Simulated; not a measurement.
# EuMo6S8, PBE: a self-consistent calculation at fixed positions

Program: an electronic-structure code (development build), plane waves with its own PAW datasets. The cell matches entry 9007735 of the Crystallography Open Database, at 1.001 times its volume per atom.

## Input

Lengths are in Å, energies in eV and positions fractional. Keys for the starting density, mixing and convergence are left out.

```yaml
crystal:
  lattice:
    - [6.470484, 0.0, 0.0]
    - [0.228135, 6.562442, 0.0]
    - [0.093989, 0.091358, 6.59861]
  atoms:
    - { symbol: Eu, position: [0.0, 0.0, 0.0] }
    - { symbol: Mo, position: [0.23322, 0.5616, 0.42152] }
    - { symbol: Mo, position: [0.76678, 0.4384, 0.57848] }
    - { symbol: Mo, position: [0.41918, 0.22702, 0.56285] }
    - { symbol: Mo, position: [0.58082, 0.77298, 0.43715] }
    - { symbol: Mo, position: [0.5645, 0.41778, 0.22751] }
    - { symbol: Mo, position: [0.4355, 0.58222, 0.77249] }
    - { symbol: S, position: [0.125, 0.3822, 0.746] }
    - { symbol: S, position: [0.875, 0.6178, 0.254] }
    - { symbol: S, position: [0.2511, 0.24, 0.2457] }
    - { symbol: S, position: [0.7489, 0.76, 0.7543] }
    - { symbol: S, position: [0.3816, 0.7411, 0.1261] }
    - { symbol: S, position: [0.6184, 0.2589, 0.8739] }
    - { symbol: S, position: [0.7458, 0.123, 0.3785] }
    - { symbol: S, position: [0.2542, 0.877, 0.6215] }
kpoints:
  mp_grid: { grid: [3, 3, 3], shift: [0.0, 0.5, 0.5] }
magnetization:
  spin_polarized: false
scf:
  occupations: { method: fermi_dirac }
  lower_state_search: "off"
hamiltonian:
  pseudopotentials: { kind: paw }
  xc: pbe
basis:
  ecutwfc: 420
```

## Result

- Free energy: -45726.4463 eV per cell, -3048.4298 eV per atom (its zero depends on the PAW datasets)
- Energy extrapolated to zero smearing: -45725.9504 eV per cell
- Valence electrons: 149
- k-points at the start of the run: 14
- Spin: not polarised

Electrons near each atom are the smooth valence density's integral over a sphere (radii in Å: Eu 1.40, Mo 1.40, S 1.32). The spheres may overlap, only waves up to 11 Å⁻¹ are summed, and the values aren't ionic charges.

| Atom | Electrons |
|---|---|
| Eu 1 | 14.64 |
| Mo 2 | 12.99 |
| Mo 3 | 12.99 |
| Mo 4 | 13.01 |
| Mo 5 | 13.01 |
| Mo 6 | 13.02 |
| Mo 7 | 13.02 |
| S 8 | 5.52 |
| S 9 | 5.52 |
| S 10 | 5.60 |
| S 11 | 5.60 |
| S 12 | 5.53 |
| S 13 | 5.53 |
| S 14 | 5.52 |
| S 15 | 5.52 |

Long-wave Fourier components of the smooth valence density, as its integral over the cell times exp(-iG·r), in electrons:

| h k l | d, Å | Re | Im |
|---|---|---|---|
| 0 0 1 | 6.599 | -26.2 | 0.00 |
| 0 1 0 | 6.562 | -25.8 | 0.00 |
| 1 0 0 | 6.466 | -27.1 | 0.00 |
| 1 1 0 | 4.687 | 22.0 | 0.00 |
| 0 1 1 | 4.685 | 21.0 | 0.00 |
| 1 0 1 | 4.650 | 22.5 | 0.00 |
| 0 1 -1 | 4.621 | 19.7 | 0.00 |
| 1 0 -1 | 4.587 | 19.5 | 0.00 |
| 1 -1 0 | 4.528 | 19.8 | 0.00 |
| 1 1 1 | 3.858 | 24.2 | 0.00 |
| 1 1 -1 | 3.786 | 15.5 | 0.00 |
| 1 -1 1 | 3.734 | 14.4 | 0.00 |
| 1 -1 -1 | 3.733 | 15.4 | 0.00 |
| 0 0 2 | 3.299 | 3.46 | 0.00 |

This state isn't known to be the ground state.
